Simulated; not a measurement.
# ScO2Cu, HSE06: a self-consistent calculation at fixed positions

Program: an electronic-structure code (development build), plane waves with its own PAW datasets. The cell is strained, with displaced atoms. It was generated, and needn't be a real material.

## Input

Lengths are in Å, energies in eV and positions fractional. Keys for the starting density, mixing and convergence are left out.

```yaml
crystal:
  lattice:
    - [1.616547, 2.767154, 0.029325]
    - [-1.668816, 2.797331, -0.031135]
    - [-1.544287, 0.940648, 5.678371]
  atoms:
    - { symbol: Sc, position: [0.431324, 0.998064, 0.497286] }
    - { symbol: O, position: [0.144241, 0.785877, 0.333429] }
    - { symbol: O, position: [0.972296, 0.170779, 0.721626] }
    - { symbol: Cu, position: [0.956212, 0.905938, 0.043466], spin: 1.0 }
kpoints:
  mp_grid: { grid: [4, 4, 2], shift: [0, 0, 0] }
magnetization:
  spin_polarized: true
scf:
  occupations: { method: gaussian, width: 0.0561 }
hamiltonian:
  pseudopotentials: { kind: paw }
  xc: hse06
basis:
  ecutwfc: 420
```

## Result

The hybrid ran on the mesh above. Its free energy and density were then corrected to a 6×7×3 mesh, by adding the change that a PBE run showed between the two meshes.

- Free energy: -9898.2099 eV per cell, -2474.5525 eV per atom (its zero depends on the PAW datasets)
- Valence electrons: 42
- k-points at the start of the run: 20
- Spin: collinear, with every site's spin moment under 0.01 μB

Electrons near each atom are the smooth valence density's integral over a sphere (radii in Å: Sc 1.40, O 0.95, Cu 1.40). The spheres may overlap, only waves up to 11 Å⁻¹ are summed, and the values aren't ionic charges.

| Atom | Electrons |
|---|---|
| Sc 1 | 10.26 |
| O 2 | 5.92 |
| O 3 | 5.72 |
| Cu 4 | 19.19 |

Long-wave Fourier components of the smooth valence density, as its integral over the cell times exp(-iG·r), in electrons:

| h k l | d, Å | Re | Im |
|---|---|---|---|
| 0 0 1 | 5.706 | 3.99 | -4.10 |
| 0 0 2 | 2.853 | 11.9 | -5.00 |
| 0 1 1 | 2.797 | 14.0 | 3.97 |
| 1 0 0 | 2.782 | 15.1 | -1.35 |
| 1 1 0 | 2.746 | 10.3 | 6.60 |
| 0 1 0 | 2.731 | 20.4 | 8.26 |
| 1 1 1 | 2.646 | 18.7 | 9.10 |
| 1 0 -1 | 2.641 | 18.3 | 9.10 |
| 1 0 1 | 2.381 | 12.5 | 5.24 |
| 0 1 2 | 2.338 | 11.4 | 2.11 |
| 1 1 -1 | 2.333 | 3.55 | 14.1 |
| 0 1 -1 | 2.226 | -3.40 | 7.36 |
| 1 1 2 | 2.159 | 1.92 | 5.45 |
| 1 0 -2 | 2.137 | -2.48 | 7.33 |

This state isn't known to be the ground state.
